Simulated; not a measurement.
# Ni2Al2Nb2, HSE06: a self-consistent calculation at fixed positions

Program: an electronic-structure code (development build), plane waves with its own PAW datasets. The cell is a known structure type with other elements put in, at an estimated volume. It was generated, and needn't be a real material.

## Input

Lengths are in Å, energies in eV and positions fractional. Keys for the starting density, mixing and convergence are left out.

```yaml
crystal:
  lattice:
    - [3.502009, 0.0, 0.0]
    - [1.751005, -7.206552, 0.0]
    - [0.0, 0.0, -3.338054]
  atoms:
    - { symbol: Ni, position: [0.293, 0.414, 0.75] }
    - { symbol: Ni, position: [0.707, 0.586, 0.25] }
    - { symbol: Al, position: [0.46, 0.08, 0.75] }
    - { symbol: Al, position: [0.54, 0.92, 0.25] }
    - { symbol: Nb, position: [0.099, 0.802, 0.75] }
    - { symbol: Nb, position: [0.901, 0.198, 0.25] }
kpoints:
  mp_grid: { grid: [3, 2, 3], shift: [0, 0, 0] }
magnetization:
  spin_polarized: false
scf:
  occupations: { method: fermi_dirac }
hamiltonian:
  pseudopotentials: { kind: paw }
  xc: hse06
basis:
  ecutwfc: 420
```

## Result

The hybrid ran on the mesh above. Its free energy and density were then corrected to a 5×3×5 mesh, by adding the change that a PBE run showed between the two meshes.

- Free energy: -21856.7006 eV per cell, -3642.7834 eV per atom (its zero depends on the PAW datasets)
- Valence electrons: 68
- k-points at the start of the run: 8
- Spin: not polarised

Electrons near each atom are the smooth valence density's integral over a sphere (radii in Å: Ni 1.38, Al 1.40, Nb 1.40). The spheres may overlap, only waves up to 11 Å⁻¹ are summed, and the values aren't ionic charges.

| Atom | Electrons |
|---|---|
| Ni 1 | 17.59 |
| Ni 2 | 17.59 |
| Al 3 | 3.50 |
| Al 4 | 3.50 |
| Nb 5 | 11.42 |
| Nb 6 | 11.42 |

Long-wave Fourier components of the smooth valence density, as the integral over the cell of the density times exp(-iG·r), in electrons:

| h k l | d, Å | Re | Im |
|---|---|---|---|
| 0 1 0 | 7.207 | -17.8 | 0.00 |
| 0 2 0 | 3.603 | 2.25 | 0.00 |
| 1 0 0 | 3.403 | 3.00 | 0.00 |
| 1 1 0 | 3.403 | 3.01 | 0.00 |
| 0 1 1 | 3.029 | 1.85 | 0.00 |
| 0 1 -1 | 3.029 | -1.85 | 0.00 |
| 1 2 0 | 2.830 | 15.0 | 0.00 |
| 1 -1 0 | 2.830 | 15.0 | 0.00 |
| 0 2 1 | 2.449 | -27.7 | 0.00 |
| 0 2 -1 | 2.449 | 27.7 | 0.00 |
| 0 3 0 | 2.402 | -7.02 | 0.00 |
| 1 0 1 | 2.383 | 28.7 | 0.00 |
| 1 0 -1 | 2.383 | -28.7 | 0.00 |
| 1 1 1 | 2.383 | -28.7 | 0.00 |

This state isn't known to be the ground state. Spin polarisation was switched off, and a magnetic state may lie much lower.
